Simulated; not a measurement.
# Th2Bi4, r2SCAN: a self-consistent calculation at fixed positions

Program: an electronic-structure code (development build), plane waves with its own PAW datasets. The cell is a known structure type with other elements put in, at an estimated volume. It was generated, and needn't be a real material.

## Input

Lengths are in Å, energies in eV and positions fractional. Keys for the starting density, mixing and convergence are left out.

```yaml
crystal:
  lattice:
    - [4.71331, 0.0, 0.0]
    - [2.356655, -8.564136, 0.0]
    - [0.0, 0.0, -4.628717]
  atoms:
    - { symbol: Th, position: [0.0974, 0.8052, 0.75] }
    - { symbol: Th, position: [0.9026, 0.1948, 0.25] }
    - { symbol: Bi, position: [0.4342, 0.1316, 0.75] }
    - { symbol: Bi, position: [0.5658, 0.8684, 0.25] }
    - { symbol: Bi, position: [0.7449, 0.5102, 0.75] }
    - { symbol: Bi, position: [0.2551, 0.4898, 0.25] }
kpoints:
  mp_grid: { grid: [4, 2, 4], shift: [0.5, 0.0, 0.5] }
magnetization:
  spin_polarized: false
scf:
  occupations: { method: fermi_dirac }
  lower_state_search: "off"
hamiltonian:
  pseudopotentials: { kind: paw }
  xc: r2scan
basis:
  ecutwfc: 500
```

## Result

- Free energy: -76136.4092 eV per cell, -12689.4015 eV per atom (its zero depends on the PAW datasets)
- Energy extrapolated to zero smearing: -76136.3235 eV per cell
- Valence electrons: 84
- k-points at the start of the run: 8
- Spin: not polarised

Electrons near each atom are the smooth valence density's integral over a sphere (radii in Å: Th 1.40, Bi 1.40). The spheres may overlap, only waves up to 11 Å⁻¹ are summed, and the values aren't ionic charges.

| Atom | Electrons |
|---|---|
| Th 1 | 8.47 |
| Th 2 | 8.47 |
| Bi 3 | 12.99 |
| Bi 4 | 12.99 |
| Bi 5 | 12.89 |
| Bi 6 | 12.89 |

Long-wave Fourier components of the smooth valence density, as the integral over the cell of the density times exp(-iG·r), in electrons:

| h k l | d, Å | Re | Im |
|---|---|---|---|
| 0 1 0 | 8.564 | -1.87 | 0.00 |
| 1 0 0 | 4.544 | -9.68 | 0.00 |
| 1 1 0 | 4.544 | -9.68 | 0.00 |
| 0 2 0 | 4.282 | 9.36 | 0.00 |
| 0 1 1 | 4.072 | 2.38 | 0.00 |
| 0 1 -1 | 4.072 | -2.38 | 0.00 |
| 1 2 0 | 3.635 | -7.09 | 0.00 |
| 1 -1 0 | 3.635 | -7.08 | 0.00 |
| 1 0 1 | 3.243 | -5.31 | 0.00 |
| 1 0 -1 | 3.243 | 5.31 | 0.00 |
| 1 1 1 | 3.243 | 5.32 | 0.00 |
| 1 1 -1 | 3.243 | -5.32 | 0.00 |
| 0 2 1 | 3.143 | 13.5 | 0.00 |
| 0 2 -1 | 3.143 | -13.5 | 0.00 |

This state isn't known to be the ground state.
